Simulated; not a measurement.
# I6HfBi2, PBE: a self-consistent calculation at fixed positions

Program: an electronic-structure code (development build), plane waves with its own PAW datasets. The cell is a known structure type with other elements put in, at an estimated volume. It was generated, and needn't be a real material.

## Input

Lengths are in Å, energies in eV and positions fractional. Keys for the starting density, mixing and convergence are left out.

```yaml
crystal:
  lattice:
    - [0.0, 5.700878, 5.700878]
    - [5.700878, 0.0, 5.700878]
    - [5.700878, 5.700878, 0.0]
  atoms:
    - { symbol: I, position: [0.7563, 0.2437, 0.2437] }
    - { symbol: I, position: [0.2437, 0.7563, 0.2437] }
    - { symbol: I, position: [0.2437, 0.7563, 0.7563] }
    - { symbol: I, position: [0.7563, 0.2437, 0.7563] }
    - { symbol: I, position: [0.2437, 0.2437, 0.7563] }
    - { symbol: I, position: [0.7563, 0.7563, 0.2437] }
    - { symbol: Hf, position: [0.0, 0.0, 0.0] }
    - { symbol: Bi, position: [0.25, 0.25, 0.25] }
    - { symbol: Bi, position: [0.75, 0.75, 0.75] }
kpoints:
  mp_grid: { grid: [3, 3, 3], shift: [0.0, 0.0, 0.0] }
magnetization:
  spin_polarized: false
scf:
  occupations: { method: gaussian, width: 0.2843 }
  lower_state_search: "off"
hamiltonian:
  pseudopotentials: { kind: paw }
  xc: pbe
basis:
  ecutwfc: 420
```

## Result

- Free energy: -85593.3461 eV per cell, -9510.3718 eV per atom (its zero depends on the PAW datasets)
- Energy extrapolated to zero smearing: -85593.1361 eV per cell
- Valence electrons: 158
- k-points at the start of the run: 4
- Spin: not polarised

Electrons near each atom are the smooth valence density's integral over a sphere (radii in Å: I 1.40, Hf 1.40, Bi 1.40). The spheres may overlap, only waves up to 11 Å⁻¹ are summed, and the values aren't ionic charges.

| Atom | Electrons |
|---|---|
| I 1 | 15.09 |
| I 2 | 15.09 |
| I 3 | 15.09 |
| I 4 | 15.09 |
| I 5 | 15.09 |
| I 6 | 15.09 |
| Hf 7 | 23.95 |
| Bi 8 | 12.52 |
| Bi 9 | 12.52 |

Long-wave Fourier components of the smooth valence density, as its integral over the cell times exp(-iG·r), in electrons:

| h k l | d, Å | Re | Im |
|---|---|---|---|
| 0 0 1 | 6.583 | 27.0 | 0.00 |
| 0 1 0 | 6.583 | 27.0 | 0.00 |
| 1 0 0 | 6.583 | 27.0 | 0.00 |
| 1 1 1 | 6.583 | 27.0 | 0.00 |
| 0 1 1 | 5.701 | 27.4 | 0.00 |
| 1 0 1 | 5.701 | 27.4 | 0.00 |
| 1 1 0 | 5.701 | 27.4 | 0.00 |
| 0 1 -1 | 4.031 | 15.5 | 0.00 |
| 1 0 -1 | 4.031 | 15.5 | 0.00 |
| 1 1 2 | 4.031 | 15.5 | 0.00 |
| 1 2 1 | 4.031 | 15.5 | 0.00 |
| 1 -1 0 | 4.031 | 15.5 | 0.00 |
| 2 1 1 | 4.031 | 15.5 | 0.00 |
| 0 1 2 | 3.438 | 17.8 | 0.00 |

This state isn't known to be the ground state.
